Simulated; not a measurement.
# Bi2Fe2O6, a composed functional: a self-consistent calculation at fixed positions

Program: an electronic-structure code (development build), plane waves with its own PAW datasets. The cell is a slab in vacuum. It was generated, and needn't be a real material.

## Input

Lengths are in Å, energies in eV and positions fractional. Keys for the starting density, mixing and convergence are left out.

```yaml
crystal:
  lattice:
    - [5.883912, 0.0, 0.0]
    - [0.107511, -5.391511, 0.0]
    - [0.0, 0.0, 19.75722331]
  atoms:
    - { symbol: Bi, position: [0.066876, 0.093615, 0.4302224] }
    - { symbol: Bi, position: [0.573616, 0.598339, 0.43311529] }
    - { symbol: Fe, position: [0.029589, 0.600865, 0.54525491] }
    - { symbol: Fe, position: [0.53427, 0.088359, 0.54884185] }
    - { symbol: O, position: [0.225056, 0.901899, 0.53738442] }
    - { symbol: O, position: [0.989835, 0.568755, 0.45546044] }
    - { symbol: O, position: [0.296616, 0.351009, 0.5697776] }
    - { symbol: O, position: [0.458452, 0.143027, 0.44811538] }
    - { symbol: O, position: [0.797282, 0.339257, 0.55715092] }
    - { symbol: O, position: [0.735864, 0.791367, 0.54032499] }
kpoints:
  mp_grid: { grid: [3, 4, 1], shift: [0.0, 0.0, 0.0] }
magnetization:
  spin_polarized: false
scf:
  occupations: { method: fermi_dirac, width: 0.014 }
  lower_state_search: "off"
hamiltonian:
  pseudopotentials: { kind: paw }
  xc: { exchange: rpw86, correlation: none }
efield:
  axis: 3
  dipole_correction: true
  amplitude: 0.0
basis:
  ecutwfc: 420
```

## Result

- Free energy: -37017.2869 eV per cell, -3701.7287 eV per atom (its zero depends on the PAW datasets)
- Energy extrapolated to zero smearing: -37017.2781 eV per cell
- Valence electrons: 98
- k-points at the start of the run: 7
- Spin: not polarised

Electrons near each atom are the smooth valence density's integral over a sphere (radii in Å: Bi 1.40, Fe 1.40, O 0.95). The spheres may overlap, only waves up to 11 Å⁻¹ are summed, and the values aren't ionic charges.

| Atom | Electrons |
|---|---|
| Bi 1 | 12.47 |
| Bi 2 | 12.45 |
| Fe 3 | 16.00 |
| Fe 4 | 15.52 |
| O 5 | 5.47 |
| O 6 | 5.55 |
| O 7 | 5.40 |
| O 8 | 5.48 |
| O 9 | 5.43 |
| O 10 | 5.50 |

Long-wave Fourier components of the smooth valence density, as its integral over the cell times exp(-iG·r), in electrons:

| h k l | d, Å | Re | Im |
|---|---|---|---|
| 0 0 1 | 19.757 | -90.9 | 1.06 |
| 0 0 2 | 9.879 | 71.7 | -3.44 |
| 0 0 3 | 6.586 | -45.0 | 7.52 |
| 1 0 0 | 5.883 | 0.86 | -0.20 |
| 1 0 1 | 5.638 | -1.10 | -0.34 |
| 1 0 -1 | 5.638 | -0.80 | 0.41 |
| 0 1 0 | 5.391 | -1.09 | -1.49 |
| 0 1 1 | 5.201 | 1.61 | 0.24 |
| 0 1 -1 | 5.201 | 0.23 | 1.42 |
| 1 0 2 | 5.054 | 1.60 | 0.95 |
| 1 0 -2 | 5.054 | 0.82 | -0.14 |
| 0 0 4 | 4.939 | 16.6 | -12.6 |
| 0 1 2 | 4.732 | -1.43 | 1.72 |
| 0 1 -2 | 4.732 | 0.53 | 0.17 |

This state isn't known to be the ground state.
